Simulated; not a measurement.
# CeZn2Mg, PBE: a self-consistent calculation at fixed positions

Program: an electronic-structure code (development build), plane waves with its own PAW datasets. The cell is strained, with displaced atoms. It was generated, and needn't be a real material.

## Input

Lengths are in Å, energies in eV and positions fractional. Keys for the starting density, mixing and convergence are left out.

```yaml
crystal:
  lattice:
    - [0.061032, 3.484174, 3.518046]
    - [3.592198, 0.061384, 3.517693]
    - [3.613306, 3.50493, 0.040276]
  atoms:
    - { symbol: Ce, position: [0.98812, 0.01138, 0.002934] }
    - { symbol: Zn, position: [0.240829, 0.241309, 0.264633] }
    - { symbol: Zn, position: [0.717266, 0.753274, 0.753304] }
    - { symbol: Mg, position: [0.483165, 0.52326, 0.514199] }
kpoints:
  mp_grid: { grid: [5, 5, 5], shift: [0.0, 0.5, 0.0] }
magnetization:
  spin_polarized: false
scf:
  occupations: { method: fermi_dirac }
  lower_state_search: "off"
hamiltonian:
  pseudopotentials: { kind: paw }
  xc: pbe
basis:
  ecutwfc: 420
```

## Result

- Free energy: -15138.5793 eV per cell, -3784.6448 eV per atom (its zero depends on the PAW datasets)
- Energy extrapolated to zero smearing: -15138.4670 eV per cell
- Valence electrons: 46
- k-points at the start of the run: 63
- Spin: not polarised

Electrons near each atom are the smooth valence density's integral over a sphere (radii in Å: Ce 1.40, Zn 1.40, Mg 1.40). The spheres may overlap, only waves up to 11 Å⁻¹ are summed, and the values aren't ionic charges.

| Atom | Electrons |
|---|---|
| Ce 1 | 9.36 |
| Zn 2 | 11.21 |
| Zn 3 | 11.22 |
| Mg 4 | 8.90 |

Long-wave Fourier components of the smooth valence density, as its integral over the cell times exp(-iG·r), in electrons:

| h k l | d, Å | Re | Im |
|---|---|---|---|
| 1 1 1 | 4.116 | 0.35 | 1.06 |
| 0 0 1 | 4.053 | -1.86 | 0.63 |
| 1 0 0 | 4.023 | -2.63 | -0.53 |
| 0 1 0 | 4.021 | -0.44 | 0.69 |
| 0 1 1 | 3.571 | -5.15 | -1.59 |
| 1 1 0 | 3.497 | -4.78 | -3.01 |
| 1 0 1 | 3.463 | -4.87 | -0.92 |
| 1 1 2 | 2.515 | 24.5 | -0.98 |
| 1 2 1 | 2.513 | 24.4 | -0.39 |
| 1 0 -1 | 2.485 | 24.1 | 4.33 |
| 2 1 1 | 2.475 | 23.9 | 3.31 |
| 1 -1 0 | 2.458 | 23.8 | 3.72 |
| 0 1 -1 | 2.447 | 24.1 | 0.57 |
| 1 2 2 | 2.166 | -4.44 | 1.87 |

This state isn't known to be the ground state.
